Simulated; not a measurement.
# F6CdRh, HSE06: a self-consistent calculation at fixed positions

Program: an electronic-structure code (development build), plane waves with its own PAW datasets. The cell is a known structure type with other elements put in, at an estimated volume. It was generated, and needn't be a real material.

## Input

Lengths are in Å, energies in eV and positions fractional. Keys for the starting density, mixing and convergence are left out.

```yaml
crystal:
  lattice:
    - [5.144487, 0.0, 0.0]
    - [-2.572243, 4.455257, 0.0]
    - [-2.572243, 1.485086, 4.85756]
  atoms:
    - { symbol: F, position: [0.25, 0.083, 0.751] }
    - { symbol: F, position: [0.917, 0.416, 0.751] }
    - { symbol: F, position: [0.584, 0.75, 0.751] }
    - { symbol: F, position: [0.75, 0.917, 0.249] }
    - { symbol: F, position: [0.083, 0.584, 0.249] }
    - { symbol: F, position: [0.416, 0.25, 0.249] }
    - { symbol: Cd, position: [0.5, 0.5, 0.5] }
    - { symbol: Rh, position: [0.0, 0.0, 0.0] }
kpoints:
  mp_grid: { grid: [3, 3, 2], shift: [0, 0, 0] }
magnetization:
  spin_polarized: false
scf:
  occupations: { method: gaussian, width: 0.0442 }
hamiltonian:
  pseudopotentials: { kind: paw }
  xc: hse06
basis:
  ecutwfc: 420
```

## Result

The hybrid ran on the mesh above. Its free energy and density were then corrected to a 4×4×4 mesh, by adding the change that a PBE run showed between the two meshes.

- Free energy: -19506.6466 eV per cell, -2438.3308 eV per atom (its zero depends on the PAW datasets)
- Valence electrons: 79
- k-points at the start of the run: 10
- Spin: not polarised

Electrons near each atom are the smooth valence density's integral over a sphere (radii in Å: F 0.96, Cd 1.40, Rh 1.40). The spheres may overlap, only waves up to 11 Å⁻¹ are summed, and the values aren't ionic charges.

| Atom | Electrons |
|---|---|
| F 1 | 6.67 |
| F 2 | 6.67 |
| F 3 | 6.67 |
| F 4 | 6.67 |
| F 5 | 6.67 |
| F 6 | 6.67 |
| Cd 7 | 18.91 |
| Rh 8 | 15.74 |

Long-wave Fourier components of the smooth valence density, as its integral over the cell times exp(-iG·r), in electrons:

| h k l | d, Å | Re | Im |
|---|---|---|---|
| 0 0 1 | 4.858 | -2.82 | 0.00 |
| 0 1 0 | 4.261 | -3.06 | 0.00 |
| 1 0 0 | 4.261 | -3.05 | 0.00 |
| 1 -1 -1 | 4.261 | -3.05 | 0.00 |
| 0 1 1 | 3.801 | 27.3 | 0.00 |
| 1 0 -1 | 3.801 | 27.3 | 0.00 |
| 1 -1 0 | 3.801 | 27.3 | 0.00 |
| 0 1 -1 | 2.820 | 22.7 | 0.00 |
| 1 0 1 | 2.820 | 22.7 | 0.00 |
| 1 -1 -2 | 2.820 | 22.7 | 0.00 |
| 1 1 0 | 2.572 | 6.27 | 0.00 |
| 1 -2 -1 | 2.572 | 6.27 | 0.00 |
| 2 -1 -1 | 2.572 | 6.27 | 0.00 |
| 0 1 2 | 2.439 | -3.01 | 0.00 |

This state isn't known to be the ground state.
